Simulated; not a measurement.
# In2Ca4Al2, r2SCAN: a self-consistent calculation at fixed positions

Program: an electronic-structure code (development build), plane waves with its own PAW datasets. The cell is a known structure type with other elements put in, at an estimated volume, with no exact symmetry. It was generated, and needn't be a real material.

## Input

Lengths are in Å, energies in eV and positions fractional. Keys for the starting density, mixing and convergence are left out.

```yaml
crystal:
  lattice:
    - [3.6354412, 0.02116674, 0.06796273]
    - [1.75717937, -10.1976452, 0.18187321]
    - [-0.09561293, 0.07274571, -5.01316007]
  atoms:
    - { symbol: In, position: [0.021117, 0.92185, 0.744502] }
    - { symbol: In, position: [0.97425, 0.087632, 0.243192] }
    - { symbol: Ca, position: [0.219017, 0.561766, 0.739923] }
    - { symbol: Ca, position: [0.761145, 0.434612, 0.244487] }
    - { symbol: Al, position: [0.812711, 0.395422, 0.761624] }
    - { symbol: Al, position: [0.200822, 0.598709, 0.250964] }
    - { symbol: Ca, position: [0.386008, 0.239393, 0.750497] }
    - { symbol: Ca, position: [0.627177, 0.758231, 0.249197] }
kpoints:
  mp_grid: { grid: [5, 2, 4], shift: [0.0, 0.5, 0.0] }
magnetization:
  spin_polarized: false
scf:
  occupations: { method: fermi_dirac }
  lower_state_search: "off"
hamiltonian:
  pseudopotentials: { kind: paw }
  xc: r2scan
basis:
  ecutwfc: 500
```

## Result

- Free energy: -19582.2200 eV per cell, -2447.7775 eV per atom (its zero depends on the PAW datasets)
- Energy extrapolated to zero smearing: -19582.1124 eV per cell
- Valence electrons: 72
- k-points at the start of the run: 20
- Spin: not polarised

Electrons near each atom are the smooth valence density's integral over a sphere (radii in Å: In 1.40, Ca 1.40, Al 1.40). The spheres may overlap, only waves up to 11 Å⁻¹ are summed, and the values aren't ionic charges.

| Atom | Electrons |
|---|---|
| In 1 | 11.39 |
| In 2 | 11.40 |
| Ca 3 | 8.99 |
| Ca 4 | 9.00 |
| Al 5 | 2.62 |
| Al 6 | 2.62 |
| Ca 7 | 8.74 |
| Ca 8 | 8.71 |

Long-wave Fourier components of the smooth valence density, as its integral over the cell times exp(-iG·r), in electrons:

| h k l | d, Å | Re | Im |
|---|---|---|---|
| 0 1 0 | 10.204 | 0.83 | -0.91 |
| 0 2 0 | 5.102 | 7.19 | -0.57 |
| 0 0 1 | 5.009 | 0.04 | -0.01 |
| 0 1 -1 | 4.550 | -0.78 | -1.16 |
| 0 1 1 | 4.445 | 1.06 | -0.35 |
| 0 2 -1 | 3.628 | 6.17 | -1.08 |
| 1 0 0 | 3.585 | 10.4 | 0.70 |
| 1 1 0 | 3.569 | 10.9 | 0.29 |
| 0 2 1 | 3.523 | -6.27 | 0.98 |
| 0 3 0 | 3.401 | -6.03 | -0.17 |
| 1 -1 0 | 3.222 | 13.0 | -0.02 |
| 1 2 0 | 3.188 | 9.09 | -1.23 |
| 1 1 -1 | 2.967 | 22.9 | -0.33 |
| 1 0 -1 | 2.961 | -19.9 | 0.24 |

This state isn't known to be the ground state.
